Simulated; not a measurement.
# GdH2SeLu, r2SCAN: a self-consistent calculation at fixed positions

Program: an electronic-structure code (development build), plane waves with its own PAW datasets. The cell is a stack of two films. It was generated, and needn't be a real material.

## Input

Lengths are in Å, energies in eV and positions fractional. Keys for the starting density, mixing and convergence are left out.

```yaml
crystal:
  lattice:
    - [3.866305, -0.004577, -0.020391]
    - [-1.937116, 3.352835, 0.006796]
    - [-0.036577, -0.007041, 6.965329]
  atoms:
    - { symbol: Gd, position: [0.427458, 0.79329, 0.057444] }
    - { symbol: H, position: [0.111749, 0.169587, 0.151169] }
    - { symbol: H, position: [0.397857, 0.768173, 0.344251] }
    - { symbol: Se, position: [0.861399, 0.842227, 0.825989] }
    - { symbol: Lu, position: [0.505009, 0.153992, 0.561511] }
kpoints:
  mp_grid: { grid: [5, 5, 3], shift: [0.0, 0.5, 0.5] }
magnetization:
  spin_polarized: true
scf:
  occupations: { method: fermi_dirac }
hamiltonian:
  pseudopotentials: { kind: paw }
  xc: r2scan
basis:
  ecutwfc: 500
```

## Result

- Free energy: -29602.0831 eV per cell, -5920.4166 eV per atom (its zero depends on the PAW datasets)
- Energy extrapolated to zero smearing: -29602.0621 eV per cell
- Valence electrons: 61
- k-points at the start of the run: 38
- Spin: collinear
- Total spin moment of the cell: about 7.0 μB

Electrons near each atom are the smooth valence density's integral over a sphere (radii in Å: Gd 1.40, H 0.66, Se 1.40, Lu 1.40). The spheres may overlap, only waves up to 11 Å⁻¹ are summed, and the values aren't ionic charges. The spin moments are the program's own, from other spheres that don't overlap.

| Atom | Electrons | Spin moment, μB |
|---|---|---|
| Gd 1 | 16.04 | 6.73 |
| H 2 | 0.65 | -0.02 |
| H 3 | 0.71 | -0.01 |
| Se 4 | 15.53 | -0.02 |
| Lu 5 | 22.77 | -0.06 |

Long-wave Fourier components of the smooth valence density, as its integral over the cell times exp(-iG·r), in electrons:

| h k l | d, Å | Re | Im |
|---|---|---|---|
| 0 0 1 | 6.965 | 0.48 | 14.5 |
| 0 0 2 | 3.482 | 14.5 | -11.0 |
| 1 -1 0 | 3.352 | -6.59 | -6.60 |
| 0 1 0 | 3.350 | 20.3 | 5.94 |
| 1 0 0 | 3.345 | -20.9 | 3.49 |
| 1 -1 -1 | 3.030 | -1.13 | 11.2 |
| 1 0 -1 | 3.027 | 21.1 | -4.05 |
| 0 1 -1 | 3.022 | -4.34 | 18.3 |
| 0 1 1 | 3.017 | -2.61 | 33.7 |
| 1 -1 1 | 3.011 | 18.5 | 27.5 |
| 1 0 1 | 3.004 | 0.94 | 2.20 |
| 1 -1 -2 | 2.425 | -12.3 | -19.9 |
| 1 0 -2 | 2.425 | -11.7 | -25.5 |
| 0 1 -2 | 2.417 | 15.5 | -3.84 |

This state isn't known to be the ground state.
